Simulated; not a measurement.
# Ni2Cs2Y2S6, a composed functional: a self-consistent calculation at fixed positions

Program: an electronic-structure code (development build), plane waves with its own PAW datasets. The cell is a known structure type with other elements put in, at an estimated volume. It was generated, and needn't be a real material.

## Input

Lengths are in Å, energies in eV and positions fractional. Keys for the starting density, mixing and convergence are left out.

```yaml
crystal:
  lattice:
    - [4.025836, 0.0, 0.0]
    - [2.012918, -7.550469, 0.0]
    - [0.0, 0.0, -10.484564]
  atoms:
    - { symbol: Ni, position: [0.45284, 0.09432, 0.75] }
    - { symbol: Ni, position: [0.54716, 0.90568, 0.25] }
    - { symbol: Cs, position: [0.74367, 0.51266, 0.75] }
    - { symbol: Cs, position: [0.25633, 0.48734, 0.25] }
    - { symbol: "Y", position: [0.0, 0.0, 0.0] }
    - { symbol: "Y", position: [0.0, 0.0, 0.5] }
    - { symbol: S, position: [0.3784, 0.2432, 0.95839] }
    - { symbol: S, position: [0.6216, 0.7568, 0.45839] }
    - { symbol: S, position: [0.6216, 0.7568, 0.04161] }
    - { symbol: S, position: [0.3784, 0.2432, 0.54161] }
    - { symbol: S, position: [0.06009, 0.87982, 0.75] }
    - { symbol: S, position: [0.93991, 0.12018, 0.25] }
kpoints:
  mp_grid: { grid: [5, 3, 2], shift: [0.0, 0.0, 0.5] }
magnetization:
  spin_polarized: false
scf:
  occupations: { method: gaussian, width: 0.138 }
  lower_state_search: "off"
hamiltonian:
  pseudopotentials: { kind: paw }
  xc: { exchange: { rpw86: 0.47, b88: 0.53 }, correlation: pbe }
basis:
  ecutwfc: 420
```

## Result

- Free energy: -36357.0948 eV per cell, -3029.7579 eV per atom (its zero depends on the PAW datasets)
- Energy extrapolated to zero smearing: -36356.9880 eV per cell
- Valence electrons: 112
- k-points at the start of the run: 8
- Spin: not polarised

Electrons near each atom are the smooth valence density's integral over a sphere (radii in Å: Ni 1.38, Cs 1.40, Y 1.40, S 1.32). The spheres may overlap, only waves up to 11 Å⁻¹ are summed, and the values aren't ionic charges.

| Atom | Electrons |
|---|---|
| Ni 1 | 17.22 |
| Ni 2 | 17.22 |
| Cs 3 | 6.70 |
| Cs 4 | 6.70 |
| Y 5 | 8.83 |
| Y 6 | 8.83 |
| S 7 | 5.30 |
| S 8 | 5.30 |
| S 9 | 5.30 |
| S 10 | 5.30 |
| S 11 | 5.27 |
| S 12 | 5.27 |

Long-wave Fourier components of the smooth valence density, as its integral over the cell times exp(-iG·r), in electrons:

| h k l | d, Å | Re | Im |
|---|---|---|---|
| 0 1 0 | 7.551 | 41.2 | 0.00 |
| 0 1 1 | 6.127 | 15.9 | 0.00 |
| 0 1 -1 | 6.127 | -15.9 | 0.00 |
| 0 0 2 | 5.242 | -21.0 | 0.00 |
| 0 1 2 | 4.306 | -6.44 | 0.00 |
| 0 1 -2 | 4.306 | -6.44 | 0.00 |
| 1 0 0 | 3.890 | -19.6 | 0.00 |
| 1 1 0 | 3.890 | -19.6 | 0.00 |
| 0 2 0 | 3.775 | 18.7 | 0.00 |
| 1 0 1 | 3.647 | 5.34 | 0.00 |
| 1 0 -1 | 3.647 | -5.34 | 0.00 |
| 1 1 1 | 3.647 | -5.34 | 0.00 |
| 1 1 -1 | 3.647 | 5.34 | 0.00 |
| 0 2 1 | 3.552 | 21.7 | 0.00 |

This state isn't known to be the ground state.
